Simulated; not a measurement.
# Bi4Os2Te4S4, PBE +U: a self-consistent calculation at fixed positions

Program: an electronic-structure code (development build), plane waves with its own PAW datasets. The cell is a known structure type with other elements put in, at an estimated volume. It was generated, and needn't be a real material.

## Input

Lengths are in Å, energies in eV and positions fractional. Keys for the starting density, mixing and convergence are left out.

```yaml
crystal:
  lattice:
    - [0.0, 7.2826455, 0.0]
    - [-2.10232109, 1.21377459, 13.26446088]
    - [2.10232109, 1.21377459, 13.26446088]
  atoms:
    - { symbol: Bi, position: [0.209305, 0.372085, 0.372085] }
    - { symbol: Bi, position: [0.709305, 0.872085, 0.872085] }
    - { symbol: Bi, position: [0.290695, 0.127915, 0.127915] }
    - { symbol: Bi, position: [0.790695, 0.627915, 0.627915] }
    - { symbol: Os, position: [0.0, 0.0, 0.0], spin: 1.5 }
    - { symbol: Os, position: [0.5, 0.5, 0.5], spin: 1.5 }
    - { symbol: Te, position: [0.06467, 0.80599, 0.80599] }
    - { symbol: Te, position: [0.56467, 0.30599, 0.30599] }
    - { symbol: Te, position: [0.43533, 0.69401, 0.69401] }
    - { symbol: Te, position: [0.93533, 0.19401, 0.19401] }
    - { symbol: S, position: [0.35433, 0.93701, 0.93701] }
    - { symbol: S, position: [0.85433, 0.43701, 0.43701] }
    - { symbol: S, position: [0.14567, 0.56299, 0.56299] }
    - { symbol: S, position: [0.64567, 0.06299, 0.06299] }
kpoints:
  mp_grid: { grid: [3, 4, 4], shift: [0.5, 0.5, 0.5] }
magnetization:
  spin_polarized: true
  magnetic_field: 58.59
scf:
  occupations: { method: fermi_dirac, width: 0.0144 }
hamiltonian:
  pseudopotentials: { kind: paw }
  xc: pbe
  hubbard:
    projectors: all-electron-ortho-atomic
    sites: [{ species: Os, l: d, u: 1.66, j: 0.81 }]
basis:
  ecutwfc: 420
```

## Result

- Free energy: -103876.2316 eV per cell, -7419.7308 eV per atom (its zero depends on the PAW datasets)
- Energy extrapolated to zero smearing: -103876.2316 eV per cell
- Valence electrons: 180
- k-points at the start of the run: 24 (the crystal's symmetry wasn't imposed)
- Spin: collinear, with every site's spin moment under 0.01 μB

Electrons near each atom are the smooth valence density's integral over a sphere (radii in Å: Bi 1.40, Os 1.40, Te 1.40, S 1.32). The spheres may overlap, only waves up to 11 Å⁻¹ are summed, and the values aren't ionic charges.

| Atom | Electrons |
|---|---|
| Bi 1 | 12.68 |
| Bi 2 | 12.68 |
| Bi 3 | 12.68 |
| Bi 4 | 12.68 |
| Os 5 | 14.08 |
| Os 6 | 14.08 |
| Te 7 | 14.08 |
| Te 8 | 14.08 |
| Te 9 | 14.08 |
| Te 10 | 14.08 |
| S 11 | 5.14 |
| S 12 | 5.14 |
| S 13 | 5.14 |
| S 14 | 5.14 |

Long-wave Fourier components of the smooth valence density, as its integral over the cell times exp(-iG·r), in electrons:

| h k l | d, Å | Re | Im |
|---|---|---|---|
| 0 1 1 | 13.264 | -2.15 | 0.00 |
| 0 2 2 | 6.632 | -13.9 | 0.00 |
| 0 3 3 | 4.421 | 42.0 | 0.00 |
| 1 0 1 | 3.626 | 15.1 | 0.00 |
| 1 1 0 | 3.626 | 15.1 | 0.00 |
| 2 0 0 | 3.626 | 15.1 | 0.00 |
| 1 0 -1 | 3.582 | 26.3 | 0.00 |
| 1 -1 0 | 3.582 | 26.3 | 0.00 |
| 2 1 1 | 3.582 | 26.3 | 0.00 |
| 1 1 2 | 3.420 | -31.0 | 0.00 |
| 1 2 1 | 3.420 | -31.0 | 0.00 |
| 2 -1 -1 | 3.420 | -31.0 | 0.00 |
| 0 4 4 | 3.316 | 3.17 | 0.00 |
| 1 -2 -1 | 3.311 | 12.2 | 0.00 |

This state isn't known to be the ground state.
